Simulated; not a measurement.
# Al4Cu2Mg2, a composed functional: a self-consistent calculation at fixed positions

Program: an electronic-structure code (development build), plane waves with its own PAW datasets. The cell is strained, with displaced atoms. It was generated, and needn't be a real material.

## Input

Lengths are in Å, energies in eV and positions fractional. Keys for the starting density, mixing and convergence are left out.

```yaml
crystal:
  lattice:
    - [4.023955, -0.002809, -0.00046]
    - [2.015221, -4.656034, -0.03193]
    - [0.000817, -0.04875, -7.052129]
  atoms:
    - { symbol: Al, position: [0.356847, 0.287664, 0.951607] }
    - { symbol: Al, position: [0.63996, 0.712054, 0.44354] }
    - { symbol: Al, position: [0.656687, 0.715323, 0.057661] }
    - { symbol: Al, position: [0.350168, 0.287964, 0.56684] }
    - { symbol: Cu, position: [0.777078, 0.437086, 0.739146] }
    - { symbol: Cu, position: [0.232062, 0.556332, 0.249163] }
    - { symbol: Mg, position: [0.093887, 0.864635, 0.757404] }
    - { symbol: Mg, position: [0.939331, 0.138602, 0.249916] }
kpoints:
  mp_grid: { grid: [5, 4, 3], shift: [0.5, 0.5, 0.5] }
magnetization:
  spin_polarized: false
scf:
  occupations: { method: fermi_dirac }
  lower_state_search: "off"
hamiltonian:
  pseudopotentials: { kind: paw }
  xc: { exchange: { b88: 0.74, slater: 0.26 }, correlation: pbe }
basis:
  ecutwfc: 420
```

## Result

- Free energy: -19163.1472 eV per cell, -2395.3934 eV per atom (its zero depends on the PAW datasets)
- Energy extrapolated to zero smearing: -19163.1056 eV per cell
- Valence electrons: 70
- k-points at the start of the run: 30
- Spin: not polarised

Electrons near each atom are the smooth valence density's integral over a sphere (radii in Å: Al 1.40, Cu 1.40, Mg 1.40). The spheres may overlap, only waves up to 11 Å⁻¹ are summed, and the values aren't ionic charges.

| Atom | Electrons |
|---|---|
| Al 1 | 2.20 |
| Al 2 | 2.19 |
| Al 3 | 2.19 |
| Al 4 | 2.20 |
| Cu 5 | 18.85 |
| Cu 6 | 18.84 |
| Mg 7 | 8.95 |
| Mg 8 | 8.94 |

Long-wave Fourier components of the smooth valence density, as the integral over the cell of the density times exp(-iG·r), in electrons:

| h k l | d, Å | Re | Im |
|---|---|---|---|
| 0 0 1 | 7.052 | -0.61 | -0.04 |
| 0 1 0 | 4.654 | -21.9 | -0.76 |
| 0 1 1 | 3.909 | 2.60 | 1.07 |
| 0 1 -1 | 3.860 | -0.17 | 0.29 |
| 1 1 0 | 3.696 | 19.0 | -1.69 |
| 1 0 0 | 3.692 | 15.6 | -1.55 |
| 0 0 2 | 3.526 | -43.5 | -1.77 |
| 1 1 1 | 3.281 | 23.4 | 1.65 |
| 1 0 -1 | 3.278 | 22.5 | -1.38 |
| 1 1 -1 | 3.266 | -23.2 | 0.90 |
| 1 0 1 | 3.264 | -22.1 | -1.13 |
| 0 1 2 | 2.829 | 15.7 | 2.99 |
| 0 1 -2 | 2.792 | 18.1 | -1.74 |
| 1 1 2 | 2.558 | -20.4 | 1.52 |

This state isn't known to be the ground state.
